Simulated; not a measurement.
# BaPtGe3, a composed functional: a self-consistent calculation at fixed positions

Program: an electronic-structure code (development build), plane waves with its own PAW datasets. The cell matches entry 8102935 of the Crystallography Open Database, at 1.028 times its volume per atom.

## Input

Lengths are in Å, energies in eV and positions fractional. Keys for the starting density, mixing and convergence are left out.

```yaml
crystal:
  lattice:
    - [0.0, 4.605511, 0.0]
    - [4.605511, 0.0, 0.0]
    - [2.302755, 2.302755, -5.164044]
  atoms:
    - { symbol: Ba, position: [0.0, 0.0, 0.0] }
    - { symbol: Pt, position: [0.6479, 0.6479, 0.7042] }
    - { symbol: Ge, position: [0.4004, 0.4004, 0.1992] }
    - { symbol: Ge, position: [0.7537, 0.2537, 0.4926] }
    - { symbol: Ge, position: [0.2537, 0.7537, 0.4926] }
kpoints:
  mp_grid: { grid: [3, 3, 2], shift: [0, 0, 0] }
magnetization:
  spin_polarized: false
scf:
  occupations: { method: fermi_dirac }
hamiltonian:
  pseudopotentials: { kind: paw }
  xc: { exchange: pbe, correlation: pbe, exx: { coeff: 0.125 } }
basis:
  ecutwfc: 420
```

## Result

The hybrid ran on the mesh above. Its free energy and density were then corrected to a 4×4×4 mesh, by adding the change that a PBE run showed between the two meshes.

- Free energy: -31363.7362 eV per cell, -6272.7472 eV per atom (its zero depends on the PAW datasets)
- Valence electrons: 70
- k-points at the start of the run: 8
- Spin: not polarised

Electrons near each atom are the smooth valence density's integral over a sphere (radii in Å: Ba 1.40, Pt 1.40, Ge 1.40). The spheres may overlap, only waves up to 11 Å⁻¹ are summed, and the values aren't ionic charges.

| Atom | Electrons |
|---|---|
| Ba 1 | 7.36 |
| Pt 2 | 17.19 |
| Ge 3 | 12.91 |
| Ge 4 | 12.95 |
| Ge 5 | 12.95 |

Long-wave Fourier components of the smooth valence density, as its integral over the cell times exp(-iG·r), in electrons:

| h k l | d, Å | Re | Im |
|---|---|---|---|
| 0 0 1 | 5.164 | -17.9 | 1.85 |
| 0 1 0 | 4.206 | -11.9 | 4.46 |
| 1 0 0 | 4.206 | -11.9 | 4.46 |
| 0 1 1 | 4.206 | -11.9 | -4.46 |
| 1 0 1 | 4.206 | -11.9 | -4.46 |
| 1 1 1 | 3.257 | 5.46 | 0.00 |
| 1 -1 0 | 3.257 | 5.46 | 0.00 |
| 0 1 2 | 2.757 | 15.0 | 5.32 |
| 0 1 -1 | 2.757 | 15.0 | -5.32 |
| 1 0 2 | 2.757 | 15.0 | 5.32 |
| 1 0 -1 | 2.757 | 15.0 | -5.32 |
| 1 -1 1 | 2.755 | 21.2 | 1.68 |
| 1 -1 -1 | 2.755 | 21.2 | -1.68 |
| 1 1 0 | 2.755 | 21.2 | -1.68 |

This state isn't known to be the ground state.
